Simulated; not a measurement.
# Sr6Ge4N4, PBE: a self-consistent calculation at fixed positions

Program: an electronic-structure code (development build), plane waves with its own PAW datasets. The cell is a crystal's, with a point defect. It was generated, and needn't be a real material.

## Input

Lengths are in Å, energies in eV and positions fractional. Keys for the starting density, mixing and convergence are left out.

```yaml
crystal:
  lattice:
    - [9.242548, -0.014265, 0.004114]
    - [-0.006133, 3.9777, 0.003354]
    - [-3.761395, 0.013515, 9.193534]
  atoms:
    - { symbol: Sr, position: [0.315419, 0.2994, 0.938591] }
    - { symbol: Sr, position: [0.66557, 0.733442, 0.042969] }
    - { symbol: Sr, position: [0.533099, 0.222395, 0.660164] }
    - { symbol: Sr, position: [0.451385, 0.779484, 0.305214] }
    - { symbol: Sr, position: [0.115152, 0.224985, 0.333323] }
    - { symbol: Sr, position: [0.874643, 0.72355, 0.655921] }
    - { symbol: Ge, position: [0.780798, 0.2338, 0.34612] }
    - { symbol: "N", position: [0.238616, 0.722881, 0.653693] }
    - { symbol: Ge, position: [0.929163, 0.287055, 0.944923] }
    - { symbol: Ge, position: [0.088146, 0.740321, 0.036622] }
    - { symbol: "N", position: [0.682288, 0.289402, 0.530705] }
    - { symbol: "N", position: [0.307011, 0.708271, 0.474515] }
    - { symbol: "N", position: [0.565834, 0.208057, 0.170671] }
    - { symbol: Ge, position: [0.425, 0.765345, 0.800297] }
kpoints:
  mp_grid: { grid: [2, 5, 2], shift: [0.5, 0.5, 0.0] }
magnetization:
  spin_polarized: false
scf:
  occupations: { method: gaussian, width: 0.0189 }
  lower_state_search: "off"
hamiltonian:
  pseudopotentials: { kind: paw }
  xc: pbe
total_charge: -1
basis:
  ecutwfc: 420
```

## Result

- Free energy: -39974.7608 eV per cell, -2855.3401 eV per atom (its zero depends on the PAW datasets)
- Energy extrapolated to zero smearing: -39974.7597 eV per cell
- Valence electrons: 137
- k-points at the start of the run: 10
- Spin: not polarised

Electrons near each atom are the smooth valence density's integral over a sphere (radii in Å: Sr 1.40, Ge 1.40, N 1.02). The spheres may overlap, only waves up to 11 Å⁻¹ are summed, and the values aren't ionic charges.

| Atom | Electrons |
|---|---|
| Sr 1 | 8.20 |
| Sr 2 | 8.20 |
| Sr 3 | 8.30 |
| Sr 4 | 8.08 |
| Sr 5 | 8.06 |
| Sr 6 | 8.08 |
| Ge 7 | 12.81 |
| N 8 | 4.61 |
| Ge 9 | 13.04 |
| Ge 10 | 13.06 |
| N 11 | 4.66 |
| N 12 | 4.52 |
| N 13 | 4.67 |
| Ge 14 | 13.73 |

Long-wave Fourier components of the smooth valence density, as its integral over the cell times exp(-iG·r), in electrons:

| h k l | d, Å | Re | Im |
|---|---|---|---|
| 0 0 1 | 9.195 | 11.8 | 2.92 |
| 1 0 0 | 8.556 | -6.21 | 1.86 |
| 1 0 -1 | 7.938 | 3.76 | 0.27 |
| 1 0 1 | 5.337 | 19.2 | -14.3 |
| 1 0 -2 | 4.895 | 17.0 | -2.47 |
| 2 0 -1 | 4.601 | 38.4 | -12.4 |
| 0 0 2 | 4.598 | 7.10 | 11.3 |
| 2 0 0 | 4.278 | 5.77 | 8.23 |
| 0 1 0 | 3.978 | -3.14 | 0.63 |
| 2 0 -2 | 3.969 | 14.3 | -7.25 |
| 0 1 1 | 3.653 | -17.2 | 2.96 |
| 0 1 -1 | 3.648 | 10.4 | 11.5 |
| 1 -1 0 | 3.610 | -28.0 | 9.22 |
| 1 1 0 | 3.604 | 18.6 | -7.86 |

This state isn't known to be the ground state.
